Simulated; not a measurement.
# Pd3WB, PBEsol with spin-orbit coupling: a self-consistent calculation at fixed positions

Program: an electronic-structure code (development build), plane waves with its own PAW datasets. The cell is a known structure type with other elements put in, at an estimated volume. It was generated, and needn't be a real material.

## Input

Lengths are in Å, energies in eV and positions fractional. Keys for the starting density, mixing and convergence are left out.

```yaml
crystal:
  lattice:
    - [3.911425, 0.0, 0.0]
    - [0.0, 3.911425, 0.0]
    - [0.0, 0.0, 3.911425]
  atoms:
    - { symbol: Pd, position: [0.0, 0.5, 0.5] }
    - { symbol: Pd, position: [0.5, 0.0, 0.5] }
    - { symbol: Pd, position: [0.5, 0.5, 0.0] }
    - { symbol: W, position: [0.0, 0.0, 0.0] }
    - { symbol: B, position: [0.5, 0.5, 0.5] }
kpoints:
  mp_grid: { grid: [5, 5, 5], shift: [0.0, 0.0, 0.0] }
magnetization:
  noncollinear: true
  spin_orbit: true
scf:
  occupations: { method: fermi_dirac }
hamiltonian:
  pseudopotentials: { kind: paw_fr }
  xc: pbesol
basis:
  ecutwfc: 420
```

## Result

- Free energy: -31155.8451 eV per cell, -6231.1690 eV per atom (its zero depends on the PAW datasets)
- Energy extrapolated to zero smearing: -31155.7326 eV per cell
- Valence electrons: 71
- k-points at the start of the run: 10
- Spin: spinor wavefunctions, with every site's spin moment under 0.01 μB

Electrons near each atom are the smooth valence density's integral over a sphere (radii in Å: Pd 1.40, W 1.40, B 1.15). The spheres may overlap, only waves up to 11 Å⁻¹ are summed, and the values aren't ionic charges.

| Atom | Electrons |
|---|---|
| Pd 1 | 18.08 |
| Pd 2 | 18.08 |
| Pd 3 | 18.08 |
| W 4 | 12.38 |
| B 5 | 4.15 |

Long-wave Fourier components of the smooth valence density, as its integral over the cell times exp(-iG·r), in electrons:

| h k l | d, Å | Re | Im |
|---|---|---|---|
| 0 0 1 | 3.911 | -6.26 | 0.00 |
| 0 1 0 | 3.911 | -6.26 | 0.00 |
| 1 0 0 | 3.911 | -6.26 | 0.00 |
| 0 1 1 | 2.766 | -3.06 | 0.00 |
| 0 1 -1 | 2.766 | -3.06 | 0.00 |
| 1 0 1 | 2.766 | -3.06 | 0.00 |
| 1 0 -1 | 2.766 | -3.06 | 0.00 |
| 1 1 0 | 2.766 | -3.06 | 0.00 |
| 1 -1 0 | 2.766 | -3.06 | 0.00 |
| 1 1 1 | 2.258 | 30.2 | 0.00 |
| 1 1 -1 | 2.258 | 30.2 | 0.00 |
| 1 -1 1 | 2.258 | 30.2 | 0.00 |
| 1 -1 -1 | 2.258 | 30.2 | 0.00 |
| 0 0 2 | 1.956 | 25.5 | 0.00 |

This state isn't known to be the ground state.
